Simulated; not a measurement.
# BiAgHg2Br6, r2SCAN: a self-consistent calculation at fixed positions

Program: an electronic-structure code (development build), plane waves with its own PAW datasets. The cell is a known structure type with other elements put in, at an estimated volume. It was generated, and needn't be a real material.

## Input

Lengths are in Å, energies in eV and positions fractional. Keys for the starting density, mixing and convergence are left out.

```yaml
crystal:
  lattice:
    - [0.0, 5.262008, 5.262008]
    - [5.262008, 0.0, 5.262008]
    - [5.262008, 5.262008, 0.0]
  atoms:
    - { symbol: Bi, position: [0.0, 0.0, 0.0] }
    - { symbol: Ag, position: [0.5, 0.5, 0.5] }
    - { symbol: Hg, position: [0.75, 0.75, 0.75] }
    - { symbol: Hg, position: [0.25, 0.25, 0.25] }
    - { symbol: Br, position: [0.7522, 0.7522, 0.2478] }
    - { symbol: Br, position: [0.2478, 0.2478, 0.7522] }
    - { symbol: Br, position: [0.2478, 0.7522, 0.7522] }
    - { symbol: Br, position: [0.7522, 0.2478, 0.2478] }
    - { symbol: Br, position: [0.7522, 0.2478, 0.7522] }
    - { symbol: Br, position: [0.2478, 0.7522, 0.2478] }
kpoints:
  mp_grid: { grid: [3, 3, 3], shift: [0.0, 0.0, 0.0] }
magnetization:
  spin_polarized: false
scf:
  occupations: { method: fermi_dirac }
  lower_state_search: "off"
hamiltonian:
  pseudopotentials: { kind: paw }
  xc: r2scan
basis:
  ecutwfc: 500
```

## Result

- Free energy: -64430.3532 eV per cell, -6443.0353 eV per atom (its zero depends on the PAW datasets)
- Energy extrapolated to zero smearing: -64430.2790 eV per cell
- Valence electrons: 116
- k-points at the start of the run: 4
- Spin: not polarised

Electrons near each atom are the smooth valence density's integral over a sphere (radii in Å: Bi 1.40, Ag 1.40, Hg 1.40, Br 1.40). The spheres may overlap, only waves up to 11 Å⁻¹ are summed, and the values aren't ionic charges.

| Atom | Electrons |
|---|---|
| Bi 1 | 12.86 |
| Ag 2 | 18.02 |
| Hg 3 | 18.41 |
| Hg 4 | 18.41 |
| Br 5 | 6.15 |
| Br 6 | 6.15 |
| Br 7 | 6.15 |
| Br 8 | 6.15 |
| Br 9 | 6.15 |
| Br 10 | 6.15 |

Long-wave Fourier components of the smooth valence density, as its integral over the cell times exp(-iG·r), in electrons:

| h k l | d, Å | Re | Im |
|---|---|---|---|
| 0 1 0 | 6.076 | -4.14 | 0.00 |
| 1 0 0 | 6.076 | -4.14 | 0.00 |
| 1 1 1 | 6.076 | -4.14 | 0.00 |
| 0 0 1 | 6.076 | -4.14 | 0.00 |
| 0 1 1 | 5.262 | 4.47 | 0.00 |
| 1 0 1 | 5.262 | 4.47 | 0.00 |
| 1 1 0 | 5.262 | 4.47 | 0.00 |
| 1 -1 0 | 3.721 | 44.9 | 0.00 |
| 1 2 1 | 3.721 | 44.9 | 0.00 |
| 2 1 1 | 3.721 | 44.9 | 0.00 |
| 0 1 -1 | 3.721 | 44.9 | 0.00 |
| 1 0 -1 | 3.721 | 44.9 | 0.00 |
| 1 1 2 | 3.721 | 44.9 | 0.00 |
| 1 -1 1 | 3.173 | -4.94 | 0.00 |

This state isn't known to be the ground state.
